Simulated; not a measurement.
# C2H3F, r2SCAN: a self-consistent calculation at fixed positions

Program: an electronic-structure code (development build), plane waves with its own PAW datasets. The system is an isolated atom, molecule or cluster in a periodic box.

## Input

Lengths are in Å, energies in eV and positions fractional. Keys for the starting density, mixing and convergence are left out.

```yaml
crystal:
  lattice:
    - [10.955302, 0.0, 0.0]
    - [0.0, 10.034981, 0.0]
    - [0.0, 0.0, 10.73725]
  atoms:
    - { symbol: C, position: [0.556876261, 0.510634822, 0.444728709], spin: -1.0 }
    - { symbol: C, position: [0.48554567, 0.549039968, 0.561171211], spin: 1.0 }
    - { symbol: H, position: [0.604917677, 0.419584535, 0.457596291] }
    - { symbol: H, position: [0.484058555, 0.497780003, 0.370769989] }
    - { symbol: H, position: [0.395082323, 0.580415465, 0.535634065] }
    - { symbol: F, position: [0.470053746, 0.437838731, 0.629230011] }
kpoints:
  mp_grid: { grid: [1, 1, 1], shift: [0.0, 0.0, 0.0] }
magnetization:
  spin_polarized: true
scf:
  occupations: { method: fermi_dirac }
hamiltonian:
  pseudopotentials: { kind: paw }
  xc: r2scan
basis:
  ecutwfc: 500
```

## Result

- Free energy: -1356.9326 eV per cell, -226.1554 eV per atom (its zero depends on the PAW datasets)
- Energy extrapolated to zero smearing: -1356.9326 eV per cell
- Valence electrons: 18
- k-points at the start of the run: 1
- Spin: collinear
- Total spin moment of the cell: about 0.0 μB

Electrons near each atom are the smooth valence density's integral over a sphere (radii in Å: C 1.06, H 0.66, F 0.96). The spheres may overlap, only waves up to 11 Å⁻¹ are summed, and the values aren't ionic charges. The spin moments are the program's own, from other spheres that don't overlap.

| Atom | Electrons | Spin moment, μB |
|---|---|---|
| C 1 | 4.22 | -0.14 |
| C 2 | 4.61 | 0.15 |
| H 3 | 0.91 | 0.00 |
| H 4 | 0.81 | 0.01 |
| H 5 | 0.90 | 0.01 |
| F 6 | 6.87 | 0.05 |

Long-wave Fourier components of the smooth valence density, as its integral over the cell times exp(-iG·r), in electrons:

| h k l | d, Å | Re | Im |
|---|---|---|---|
| 1 0 0 | 10.955 | -16.6 | -0.33 |
| 0 0 1 | 10.737 | -14.3 | 4.44 |
| 0 1 0 | 10.035 | -16.3 | -1.22 |
| 1 0 1 | 7.668 | 14.9 | -4.35 |
| 1 0 -1 | 7.668 | 11.4 | 4.33 |
| 1 1 0 | 7.400 | 15.1 | 1.44 |
| 1 -1 0 | 7.400 | 15.1 | -0.97 |
| 0 1 1 | 7.332 | 14.4 | -3.38 |
| 0 1 -1 | 7.332 | 11.6 | 4.39 |
| 1 1 1 | 6.093 | -15.0 | 3.07 |
| 1 1 -1 | 6.093 | -9.22 | -3.98 |
| 1 -1 1 | 6.093 | -12.0 | 4.67 |
| 1 -1 -1 | 6.093 | -11.6 | -3.51 |
| 2 0 0 | 5.478 | 13.2 | 0.87 |

This state isn't known to be the ground state.
